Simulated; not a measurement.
# GeH4, a composed functional: a self-consistent calculation at fixed positions

Program: an electronic-structure code (development build), plane waves with its own PAW datasets. The system is an isolated atom, molecule or cluster in a periodic box.

## Input

Lengths are in Å, energies in eV and positions fractional. Keys for the starting density, mixing and convergence are left out.

```yaml
crystal:
  lattice:
    - [10.882271, 0.0, 0.0]
    - [0.0, 11.10317, 0.0]
    - [0.0, 0.0, 10.978274]
  atoms:
    - { symbol: Ge, position: [0.463252231, 0.509712828, 0.466930337] }
    - { symbol: H, position: [0.597197833, 0.545675103, 0.479011831] }
    - { symbol: H, position: [0.452037819, 0.394788378, 0.407298342] }
    - { symbol: H, position: [0.409983548, 0.504944839, 0.600720238] }
    - { symbol: H, position: [0.402802167, 0.605211622, 0.399279762] }
kpoints:
  mp_grid: { grid: [1, 1, 1], shift: [0.0, 0.0, 0.0] }
magnetization:
  spin_polarized: false
scf:
  occupations: { method: fixed }
  lower_state_search: "off"
hamiltonian:
  pseudopotentials: { kind: paw }
  xc: { exchange: b88, correlation: pbe }
basis:
  ecutwfc: 420
```

## Result

- Free energy: -4368.3399 eV per cell, -873.6680 eV per atom (its zero depends on the PAW datasets)
- Valence electrons: 18
- k-points at the start of the run: 1
- Spin: not polarised

Electrons near each atom are the smooth valence density's integral over a sphere (radii in Å: Ge 1.40, H 0.66). The spheres may overlap, only waves up to 11 Å⁻¹ are summed, and the values aren't ionic charges.

| Atom | Electrons |
|---|---|
| Ge 1 | 13.74 |
| H 2 | 0.70 |
| H 3 | 0.75 |
| H 4 | 0.67 |
| H 5 | 0.74 |

Long-wave Fourier components of the smooth valence density, as its integral over the cell times exp(-iG·r), in electrons:

| h k l | d, Å | Re | Im |
|---|---|---|---|
| 0 1 0 | 11.103 | -16.9 | 1.14 |
| 0 0 1 | 10.978 | -16.6 | -3.43 |
| 1 0 0 | 10.882 | -16.5 | -3.89 |
| 0 1 1 | 7.807 | 15.9 | 2.01 |
| 0 1 -1 | 7.807 | 15.4 | -4.14 |
| 1 1 0 | 7.772 | 15.8 | 2.66 |
| 1 -1 0 | 7.772 | 15.3 | 4.55 |
| 1 0 1 | 7.729 | 14.5 | 6.64 |
| 1 0 -1 | 7.729 | 15.9 | 0.26 |
| 1 1 1 | 6.343 | -14.1 | -5.32 |
| 1 1 -1 | 6.343 | -15.0 | 0.66 |
| 1 -1 1 | 6.343 | -13.5 | -6.89 |
| 1 -1 -1 | 6.343 | -15.0 | -1.34 |
| 0 2 0 | 5.552 | 14.3 | -2.06 |

This state isn't known to be the ground state.
